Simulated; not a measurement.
# CH4, a composed functional: a self-consistent calculation at fixed positions

Program: an electronic-structure code (development build), plane waves with its own PAW datasets. The system is an isolated atom, molecule or cluster in a periodic box.

## Input

Lengths are in Å, energies in eV and positions fractional. Keys for the starting density, mixing and convergence are left out.

```yaml
crystal:
  lattice:
    - [8.827577, 0.0, 0.0]
    - [0.0, 8.90494, 0.0]
    - [0.0, 0.0, 8.693298]
  atoms:
    - { symbol: C, position: [0.476831241, 0.495658941, 0.472569895] }
    - { symbol: H, position: [0.592414363, 0.467985712, 0.440850628] }
    - { symbol: H, position: [0.455517241, 0.595955318, 0.413881308] }
    - { symbol: H, position: [0.407585637, 0.404044682, 0.420092976] }
    - { symbol: H, position: [0.457179206, 0.504919707, 0.586118692] }
kpoints:
  mp_grid: { grid: [1, 1, 1], shift: [0, 0, 0] }
magnetization:
  spin_polarized: false
scf:
  occupations: { method: fermi_dirac }
hamiltonian:
  pseudopotentials: { kind: paw }
  xc:
    exchange: pbe
    correlation: pbe
    exx: { coeff: 0.369, omega: 0.177 }
basis:
  ecutwfc: 420
```

## Result

- Free energy: -315.8142 eV per cell, -63.1628 eV per atom (its zero depends on the PAW datasets)
- Valence electrons: 8
- k-points at the start of the run: 1
- Spin: not polarised

Electrons near each atom are the smooth valence density's integral over a sphere (radii in Å: C 1.06, H 0.66). The spheres may overlap, only waves up to 11 Å⁻¹ are summed, and the values aren't ionic charges.

| Atom | Electrons |
|---|---|
| C 1 | 4.73 |
| H 2 | 0.88 |
| H 3 | 0.94 |
| H 4 | 0.84 |
| H 5 | 0.99 |

Long-wave Fourier components of the smooth valence density, as its integral over the cell times exp(-iG·r), in electrons:

| h k l | d, Å | Re | Im |
|---|---|---|---|
| 0 1 0 | 8.905 | -7.23 | -0.27 |
| 1 0 0 | 8.828 | -7.15 | -1.06 |
| 0 0 1 | 8.693 | -7.07 | -1.44 |
| 1 1 0 | 6.269 | 6.44 | 1.06 |
| 1 -1 0 | 6.269 | 6.53 | 0.73 |
| 0 1 1 | 6.221 | 6.34 | 1.46 |
| 0 1 -1 | 6.221 | 6.48 | -0.97 |
| 1 0 1 | 6.194 | 6.17 | 2.14 |
| 1 0 -1 | 6.194 | 6.50 | -0.34 |
| 1 1 1 | 5.085 | -5.58 | -1.95 |
| 1 1 -1 | 5.085 | -5.87 | 0.09 |
| 1 -1 1 | 5.085 | -5.73 | -1.68 |
| 1 -1 -1 | 5.085 | -5.87 | 0.47 |
| 0 2 0 | 4.452 | 5.37 | 0.44 |

This state isn't known to be the ground state.
